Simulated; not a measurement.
# V2Cu2Li2O8, r2SCAN: a self-consistent calculation at fixed positions

Program: an electronic-structure code (development build), plane waves with its own PAW datasets. The cell matches entry 1007051 of the Crystallography Open Database, at 1.043 times its volume per atom.

## Input

Lengths are in Å, energies in eV and positions fractional. Keys for the starting density, mixing and convergence are left out.

```yaml
crystal:
  lattice:
    - [-2.86588427, 2.94599922, 4.43674581]
    - [2.86588427, -2.94599922, 4.43674581]
    - [2.86588427, 2.94599922, -4.43674581]
  atoms:
    - { symbol: V, position: [0.637, 0.387, 0.25] }
    - { symbol: V, position: [0.363, 0.613, 0.75] }
    - { symbol: Cu, position: [0.0, 0.0, 0.0] }
    - { symbol: Cu, position: [0.5, 0.0, 0.5] }
    - { symbol: Li, position: [0.0, 0.0, 0.5] }
    - { symbol: Li, position: [0.0, 0.5, 0.0] }
    - { symbol: O, position: [0.285, 0.275, 0.01] }
    - { symbol: O, position: [0.765, 0.275, 0.49] }
    - { symbol: O, position: [0.715, 0.725, 0.99] }
    - { symbol: O, position: [0.235, 0.725, 0.51] }
    - { symbol: O, position: [0.25, 0.23, 0.48] }
    - { symbol: O, position: [0.25, 0.77, 0.02] }
    - { symbol: O, position: [0.75, 0.23, 0.98] }
    - { symbol: O, position: [0.75, 0.77, 0.52] }
kpoints:
  mp_grid: { grid: [4, 4, 5], shift: [0.0, 0.0, 0.0] }
magnetization:
  spin_polarized: false
scf:
  occupations: { method: fermi_dirac }
  lower_state_search: "off"
hamiltonian:
  pseudopotentials: { kind: paw }
  xc: r2scan
basis:
  ecutwfc: 500
```

## Result

- Free energy: -24062.0872 eV per cell, -1718.7205 eV per atom (its zero depends on the PAW datasets)
- Energy extrapolated to zero smearing: -24061.9838 eV per cell
- Valence electrons: 118
- k-points at the start of the run: 42
- Spin: not polarised

Electrons near each atom are the smooth valence density's integral over a sphere (radii in Å: V 1.40, Cu 1.40, Li 1.40, O 0.95). The spheres may overlap, only waves up to 11 Å⁻¹ are summed, and the values aren't ionic charges.

| Atom | Electrons |
|---|---|
| V 1 | 13.87 |
| V 2 | 13.87 |
| Cu 3 | 18.85 |
| Cu 4 | 18.85 |
| Li 5 | 3.12 |
| Li 6 | 3.12 |
| O 7 | 5.67 |
| O 8 | 5.67 |
| O 9 | 5.67 |
| O 10 | 5.67 |
| O 11 | 5.72 |
| O 12 | 5.72 |
| O 13 | 5.72 |
| O 14 | 5.72 |

Long-wave Fourier components of the smooth valence density, as its integral over the cell times exp(-iG·r), in electrons:

| h k l | d, Å | Re | Im |
|---|---|---|---|
| 0 1 -1 | 4.909 | 10.4 | 0.00 |
| 1 0 0 | 4.909 | -10.4 | 0.00 |
| 1 0 -1 | 4.815 | 17.1 | 0.00 |
| 0 1 0 | 4.815 | 17.1 | 0.00 |
| 1 1 -1 | 4.437 | 32.3 | 0.00 |
| 1 1 -2 | 3.014 | -16.4 | 0.00 |
| 2 0 -1 | 3.014 | 16.4 | 0.00 |
| 0 2 -1 | 3.014 | -16.4 | 0.00 |
| 1 1 0 | 3.014 | 16.4 | 0.00 |
| 1 -1 1 | 2.946 | 8.93 | 0.00 |
| 1 -1 -1 | 2.866 | 40.9 | 0.00 |
| 1 2 -2 | 2.643 | 15.1 | 0.00 |
| 2 1 -1 | 2.643 | -15.1 | 0.00 |
| 1 2 -1 | 2.628 | 44.5 | 0.00 |

This state isn't known to be the ground state.
